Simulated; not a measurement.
# PbSe, r2SCANh: a self-consistent calculation at fixed positions

Program: an electronic-structure code (development build), plane waves with its own PAW datasets. The cell is strained, with displaced atoms. It was generated, and needn't be a real material.

## Input

Lengths are in Å, energies in eV and positions fractional. Keys for the starting density, mixing and convergence are left out.

```yaml
crystal:
  lattice:
    - [-0.059655, 3.014942, 3.056211]
    - [3.040205, -0.04247, 3.039025]
    - [3.07683, 3.034381, -0.079094]
  atoms:
    - { symbol: Pb, position: [0.989529, 0.026618, 0.004728] }
    - { symbol: Se, position: [0.518356, 0.500697, 0.50378] }
kpoints:
  mp_grid: { grid: [3, 3, 3], shift: [0, 0, 0] }
magnetization:
  spin_polarized: false
scf:
  occupations: { method: fermi_dirac }
hamiltonian:
  pseudopotentials: { kind: paw }
  xc: r2scanh
basis:
  ecutwfc: 500
```

## Result

The hybrid ran on the mesh above. Its free energy and density were then corrected to a 5×5×5 mesh, by adding the change that an r2SCAN run showed between the two meshes.

- Free energy: -17398.9824 eV per cell, -8699.4912 eV per atom (its zero depends on the PAW datasets)
- Valence electrons: 30
- k-points at the start of the run: 14
- Spin: not polarised

Electrons near each atom are the smooth valence density's integral over a sphere (radii in Å: Pb 1.40, Se 1.40). The spheres may overlap, only waves up to 11 Å⁻¹ are summed, and the values aren't ionic charges.

| Atom | Electrons |
|---|---|
| Pb 1 | 11.84 |
| Se 2 | 15.01 |

Long-wave Fourier components of the smooth valence density, as its integral over the cell times exp(-iG·r), in electrons:

| h k l | d, Å | Re | Im |
|---|---|---|---|
| 0 0 1 | 3.600 | -3.40 | 0.03 |
| 1 0 0 | 3.570 | -3.34 | 1.96 |
| 0 1 0 | 3.545 | -3.51 | -1.38 |
| 1 1 1 | 3.479 | -3.35 | 0.59 |
| 0 1 1 | 3.087 | 18.7 | -1.80 |
| 1 1 0 | 3.086 | 18.7 | -2.11 |
| 1 0 1 | 3.045 | 18.5 | -1.28 |
| 1 0 -1 | 2.217 | 13.6 | -0.30 |
| 0 1 -1 | 2.190 | 13.4 | -0.52 |
| 1 -1 0 | 2.177 | 13.2 | 0.20 |
| 1 1 2 | 2.159 | 13.1 | -2.17 |
| 1 2 1 | 2.149 | 12.9 | -2.65 |
| 2 1 1 | 2.146 | 12.8 | -2.44 |
| 1 1 -1 | 1.884 | -3.35 | 0.41 |

This state isn't known to be the ground state.
